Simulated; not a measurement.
# Lu2P4, r2SCAN: a self-consistent calculation at fixed positions

Program: an electronic-structure code (development build), plane waves with its own PAW datasets. The cell is a known structure type with other elements put in, at an estimated volume. It was generated, and needn't be a real material.

## Input

Lengths are in Å, energies in eV and positions fractional. Keys for the starting density, mixing and convergence are left out.

```yaml
crystal:
  lattice:
    - [-4.447027, 2.581836, 0.0]
    - [0.0, 2.581836, 4.599833]
    - [4.447027, 2.581836, 0.0]
  atoms:
    - { symbol: Lu, position: [0.0, 0.0, 0.0] }
    - { symbol: Lu, position: [0.75, 0.5, 0.25] }
    - { symbol: P, position: [0.66328, 0.0, 0.33672] }
    - { symbol: P, position: [0.33672, 0.0, 0.66328] }
    - { symbol: P, position: [0.08672, 0.5, 0.91328] }
    - { symbol: P, position: [0.41328, 0.5, 0.58672] }
kpoints:
  mp_grid: { grid: [5, 4, 5], shift: [0.5, 0.0, 0.5] }
magnetization:
  spin_polarized: false
scf:
  occupations: { method: fermi_dirac }
  lower_state_search: "off"
hamiltonian:
  pseudopotentials: { kind: paw }
  xc: r2scan
basis:
  ecutwfc: 500
```

## Result

- Free energy: -32528.6027 eV per cell, -5421.4338 eV per atom (its zero depends on the PAW datasets)
- Energy extrapolated to zero smearing: -32528.5688 eV per cell
- Valence electrons: 70
- k-points at the start of the run: 33
- Spin: not polarised

Electrons near each atom are the smooth valence density's integral over a sphere (radii in Å: Lu 1.40, P 1.39). The spheres may overlap, only waves up to 11 Å⁻¹ are summed, and the values aren't ionic charges.

| Atom | Electrons |
|---|---|
| Lu 1 | 23.02 |
| Lu 2 | 23.02 |
| P 3 | 4.45 |
| P 4 | 4.45 |
| P 5 | 4.45 |
| P 6 | 4.45 |

Long-wave Fourier components of the smooth valence density, as its integral over the cell times exp(-iG·r), in electrons:

| h k l | d, Å | Re | Im |
|---|---|---|---|
| 1 0 0 | 4.017 | 16.9 | 16.9 |
| 1 1 0 | 4.017 | 16.9 | -16.9 |
| 0 0 1 | 4.017 | 16.9 | -16.9 |
| 0 1 1 | 4.017 | 16.9 | 16.9 |
| 1 1 -1 | 3.197 | 31.9 | 0.00 |
| 1 -1 -1 | 3.197 | 31.9 | 0.00 |
| 0 1 -1 | 2.528 | 14.1 | -14.1 |
| 0 2 1 | 2.528 | 14.1 | -14.1 |
| 1 2 0 | 2.528 | 14.1 | 14.1 |
| 1 -1 0 | 2.528 | 14.1 | -14.1 |
| 2 0 -1 | 2.476 | 17.2 | -17.2 |
| 2 1 -1 | 2.476 | 17.2 | 17.2 |
| 1 0 -2 | 2.476 | 17.2 | -17.2 |
| 1 -1 -2 | 2.476 | 17.2 | 17.2 |

This state isn't known to be the ground state.
